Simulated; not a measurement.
# PbTiO3, PBE: a self-consistent calculation at fixed positions

Program: an electronic-structure code (development build), plane waves with its own PAW datasets. The cell matches entry 9011190 of the Crystallography Open Database, at 1.031 times its volume per atom.

## Input

Lengths are in Å, energies in eV and positions fractional. Keys for the starting density, mixing and convergence are left out.

```yaml
crystal:
  lattice:
    - [3.93492198, 0.0, 0.0]
    - [0.0, 3.93492198, 0.0]
    - [0.0, 0.0, 4.21375085]
  atoms:
    - { symbol: Pb, position: [0.0, 0.0, 0.0] }
    - { symbol: Ti, position: [0.5, 0.5, 0.54] }
    - { symbol: O, position: [0.5, 0.5, 0.118] }
    - { symbol: O, position: [0.5, 0.0, 0.621] }
    - { symbol: O, position: [0.0, 0.5, 0.621] }
kpoints:
  mp_grid: { grid: [5, 5, 4], shift: [0.5, 0.5, 0.0] }
magnetization:
  spin_polarized: false
scf:
  occupations: { method: fermi_dirac }
  lower_state_search: "off"
hamiltonian:
  pseudopotentials: { kind: paw }
  xc: pbe
basis:
  ecutwfc: 420
```

## Result

- Free energy: -16112.4834 eV per cell, -3222.4967 eV per atom (its zero depends on the PAW datasets)
- Energy extrapolated to zero smearing: -16112.4834 eV per cell
- Valence electrons: 44
- k-points at the start of the run: 18
- Spin: not polarised

Electrons near each atom are the smooth valence density's integral over a sphere (radii in Å: Pb 1.40, Ti 1.40, O 0.95). The spheres may overlap, only waves up to 11 Å⁻¹ are summed, and the values aren't ionic charges.

| Atom | Electrons |
|---|---|
| Pb 1 | 11.81 |
| Ti 2 | 11.90 |
| O 3 | 5.68 |
| O 4 | 5.69 |
| O 5 | 5.69 |

Long-wave Fourier components of the smooth valence density, as its integral over the cell times exp(-iG·r), in electrons:

| h k l | d, Å | Re | Im |
|---|---|---|---|
| 0 0 1 | 4.214 | -2.59 | 5.83 |
| 0 1 0 | 3.935 | -4.34 | 0.00 |
| 1 0 0 | 3.935 | -4.34 | 0.00 |
| 0 1 1 | 2.876 | 10.6 | 1.23 |
| 0 1 -1 | 2.876 | 10.6 | -1.23 |
| 1 0 1 | 2.876 | 10.6 | 1.23 |
| 1 0 -1 | 2.876 | 10.6 | -1.23 |
| 1 1 0 | 2.782 | 9.32 | 0.00 |
| 1 -1 0 | 2.782 | 9.32 | 0.00 |
| 1 1 1 | 2.322 | 7.89 | -6.12 |
| 1 1 -1 | 2.322 | 7.89 | 6.12 |
| 1 -1 1 | 2.322 | 7.89 | -6.12 |
| 1 -1 -1 | 2.322 | 7.89 | 6.12 |
| 0 0 2 | 2.107 | 9.73 | -12.2 |

This state isn't known to be the ground state.
